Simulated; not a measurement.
# CdTlSb2Ca, PBE: a self-consistent calculation at fixed positions

Program: an electronic-structure code (development build), plane waves with its own PAW datasets. The cell is a crystal's, with a point defect. It was generated, and needn't be a real material.

## Input

Lengths are in Å, energies in eV and positions fractional. Keys for the starting density, mixing and convergence are left out.

```yaml
crystal:
  lattice:
    - [2.24306, 4.002902, -0.097395]
    - [-2.309902, 4.041494, -0.057947]
    - [-0.064463, -0.146559, 7.763531]
  atoms:
    - { symbol: Cd, position: [0.340603, 0.371926, 0.649269] }
    - { symbol: Tl, position: [0.666376, 0.633152, 0.38805] }
    - { symbol: Sb, position: [0.331683, 0.324122, 0.229673] }
    - { symbol: Sb, position: [0.649854, 0.683837, 0.764952] }
    - { symbol: Ca, position: [0.984467, 0.003695, 0.014056] }
kpoints:
  mp_grid: { grid: [5, 5, 3], shift: [0.0, 0.5, 0.0] }
magnetization:
  spin_polarized: false
scf:
  occupations: { method: fermi_dirac, width: 0.015 }
  lower_state_search: "off"
hamiltonian:
  pseudopotentials: { kind: paw }
  xc: pbe
basis:
  ecutwfc: 420
```

## Result

- Free energy: -34485.3771 eV per cell, -6897.0754 eV per atom (its zero depends on the PAW datasets)
- Energy extrapolated to zero smearing: -34485.3756 eV per cell
- Valence electrons: 73
- k-points at the start of the run: 38
- Spin: not polarised

Electrons near each atom are the smooth valence density's integral over a sphere (radii in Å: Cd 1.40, Tl 1.40, Sb 1.40, Ca 1.40). The spheres may overlap, only waves up to 11 Å⁻¹ are summed, and the values aren't ionic charges.

| Atom | Electrons |
|---|---|
| Cd 1 | 18.79 |
| Tl 2 | 11.39 |
| Sb 3 | 13.22 |
| Sb 4 | 13.25 |
| Ca 5 | 8.43 |

Long-wave Fourier components of the smooth valence density, as its integral over the cell times exp(-iG·r), in electrons:

| h k l | d, Å | Re | Im |
|---|---|---|---|
| 0 0 1 | 7.758 | -8.03 | 6.76 |
| 1 1 0 | 4.020 | -11.2 | 6.96 |
| 0 1 0 | 3.991 | -19.3 | -4.65 |
| 1 0 0 | 3.932 | -17.7 | -5.57 |
| 0 0 2 | 3.879 | -17.5 | -8.13 |
| 1 1 -1 | 3.626 | 8.64 | -0.70 |
| 1 0 -1 | 3.556 | 15.1 | 7.68 |
| 0 1 -1 | 3.554 | 21.2 | 6.21 |
| 0 1 1 | 3.543 | 9.88 | -3.62 |
| 1 1 1 | 3.514 | 9.36 | -3.14 |
| 1 0 1 | 3.460 | 10.6 | -3.01 |
| 1 1 -2 | 2.846 | -6.80 | -4.38 |
| 1 0 -2 | 2.809 | 34.3 | 2.46 |
| 0 1 -2 | 2.787 | 30.8 | -0.48 |

This state isn't known to be the ground state.
